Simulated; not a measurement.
# Sm2Pd6, PBE: a self-consistent calculation at fixed positions

Program: an electronic-structure code (development build), plane waves with its own PAW datasets. The cell is a known structure type with other elements put in, at an estimated volume. It was generated, and needn't be a real material.

## Input

Lengths are in Å, energies in eV and positions fractional. Keys for the starting density, mixing and convergence are left out.

```yaml
crystal:
  lattice:
    - [6.11024, 0.0, 0.0]
    - [0.0, 4.743388, 0.0]
    - [0.0, 0.0, 4.840815]
  atoms:
    - { symbol: Sm, position: [0.0, 0.0, 0.655] }
    - { symbol: Sm, position: [0.5, 0.5, 0.345] }
    - { symbol: Pd, position: [0.0, 0.5, 0.345] }
    - { symbol: Pd, position: [0.5, 0.0, 0.655] }
    - { symbol: Pd, position: [0.25, 0.0, 0.155] }
    - { symbol: Pd, position: [0.75, 0.0, 0.155] }
    - { symbol: Pd, position: [0.75, 0.5, 0.845] }
    - { symbol: Pd, position: [0.25, 0.5, 0.845] }
kpoints:
  mp_grid: { grid: [3, 4, 4], shift: [0.0, 0.0, 0.0] }
magnetization:
  spin_polarized: false
scf:
  occupations: { method: tetrahedron }
  lower_state_search: "off"
hamiltonian:
  pseudopotentials: { kind: paw }
  xc: pbe
basis:
  ecutwfc: 420
```

## Result

- Free energy: -58321.0787 eV per cell, -7290.1348 eV per atom (its zero depends on the PAW datasets)
- Valence electrons: 140
- k-points at the start of the run: 18
- Spin: not polarised

Electrons near each atom are the smooth valence density's integral over a sphere (radii in Å: Sm 1.40, Pd 1.40). The spheres may overlap, only waves up to 11 Å⁻¹ are summed, and the values aren't ionic charges.

| Atom | Electrons |
|---|---|
| Sm 1 | 13.90 |
| Sm 2 | 13.90 |
| Pd 3 | 17.34 |
| Pd 4 | 17.34 |
| Pd 5 | 17.33 |
| Pd 6 | 17.33 |
| Pd 7 | 17.33 |
| Pd 8 | 17.33 |

Long-wave Fourier components of the smooth valence density, as its integral over the cell times exp(-iG·r), in electrons:

| h k l | d, Å | Re | Im |
|---|---|---|---|
| 0 0 1 | 4.841 | 3.25 | 0.00 |
| 1 0 1 | 3.794 | 0.00 | -5.04 |
| 1 0 -1 | 3.794 | 0.00 | 5.04 |
| 1 1 0 | 3.747 | -6.12 | 0.00 |
| 1 -1 0 | 3.747 | -6.12 | 0.00 |
| 0 1 1 | 3.388 | 0.00 | -5.12 |
| 0 1 -1 | 3.388 | 0.00 | 5.12 |
| 2 0 0 | 3.055 | -5.97 | 0.00 |
| 1 1 1 | 2.963 | 3.39 | 0.00 |
| 1 1 -1 | 2.963 | 3.39 | 0.00 |
| 1 -1 1 | 2.963 | 3.39 | 0.00 |
| 1 -1 -1 | 2.963 | 3.39 | 0.00 |
| 2 0 1 | 2.584 | -42.6 | 0.00 |
| 2 0 -1 | 2.584 | -42.6 | 0.00 |

A later search on this cell and these settings reached a state 1.7 meV per atom lower, so the state above isn't the ground state.
